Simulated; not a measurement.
# Pt2I6Cs2, r2SCAN with spin-orbit coupling: a self-consistent calculation at fixed positions

Program: an electronic-structure code (development build), plane waves with its own PAW datasets. The cell is a known structure type with other elements put in, then strained and with its atoms displaced. It was generated, and needn't be a real material.

## Input

Lengths are in Å, energies in eV and positions fractional. Keys for the starting density, mixing and convergence are left out.

```yaml
crystal:
  lattice:
    - [0.118359, 8.15071, 0.05958]
    - [7.979372, 0.118359, -0.059547]
    - [4.092326, 4.091051, -5.967525]
  atoms:
    - { symbol: Pt, position: [0.004356, 0.003399, 0.008964] }
    - { symbol: Pt, position: [0.493727, 0.511277, 0.000417] }
    - { symbol: I, position: [0.217651, 0.214196, 0.987922] }
    - { symbol: I, position: [0.234402, 0.75294, 0.011595] }
    - { symbol: I, position: [0.767606, 0.787701, 0.996906] }
    - { symbol: I, position: [0.785947, 0.208472, 0.017584] }
    - { symbol: I, position: [0.71222, 0.692004, 0.587655] }
    - { symbol: I, position: [0.285231, 0.32439, 0.412624] }
    - { symbol: Cs, position: [0.740215, 0.245612, 0.527478] }
    - { symbol: Cs, position: [0.22286, 0.722016, 0.504724] }
kpoints:
  mp_grid: { grid: [3, 3, 3], shift: [0.5, 0.5, 0.5] }
magnetization:
  noncollinear: true
  spin_orbit: true
scf:
  occupations: { method: fermi_dirac }
hamiltonian:
  pseudopotentials: { kind: paw_fr }
  xc: r2scan
basis:
  ecutwfc: 500
```

## Result

- Free energy: -81471.6924 eV per cell, -8147.1692 eV per atom (its zero depends on the PAW datasets)
- Energy extrapolated to zero smearing: -81471.5862 eV per cell
- Valence electrons: 156
- k-points at the start of the run: 14
- Spin: spinor wavefunctions, with every site's spin moment under 0.01 μB

Electrons near each atom are the smooth valence density's integral over a sphere (radii in Å: Pt 1.40, I 1.40, Cs 1.40). The spheres may overlap, only waves up to 11 Å⁻¹ are summed, and the values aren't ionic charges.

| Atom | Electrons |
|---|---|
| Pt 1 | 17.34 |
| Pt 2 | 17.00 |
| I 3 | 15.29 |
| I 4 | 15.12 |
| I 5 | 15.11 |
| I 6 | 15.24 |
| I 7 | 15.20 |
| I 8 | 15.20 |
| Cs 9 | 6.67 |
| Cs 10 | 6.68 |

Long-wave Fourier components of the smooth valence density, as its integral over the cell times exp(-iG·r), in electrons:

| h k l | d, Å | Re | Im |
|---|---|---|---|
| 1 0 0 | 6.776 | 3.46 | -1.12 |
| 1 0 1 | 6.682 | -0.41 | -2.33 |
| 0 1 1 | 6.678 | 9.33 | 0.59 |
| 0 1 0 | 6.585 | -2.09 | 1.81 |
| 0 0 1 | 5.967 | 51.8 | -0.86 |
| 1 1 1 | 5.785 | 49.9 | -8.22 |
| 1 -1 0 | 5.617 | 48.1 | 9.67 |
| 1 1 2 | 4.154 | 15.9 | -7.78 |
| 1 1 0 | 4.153 | 18.0 | 2.36 |
| 1 -1 -1 | 4.133 | 13.9 | 4.29 |
| 2 0 1 | 4.074 | 14.6 | 2.98 |
| 1 -1 1 | 4.048 | 19.6 | 7.71 |
| 0 2 1 | 3.988 | 13.6 | -9.16 |
| 1 0 -1 | 3.596 | 22.8 | 0.08 |

This state isn't known to be the ground state.
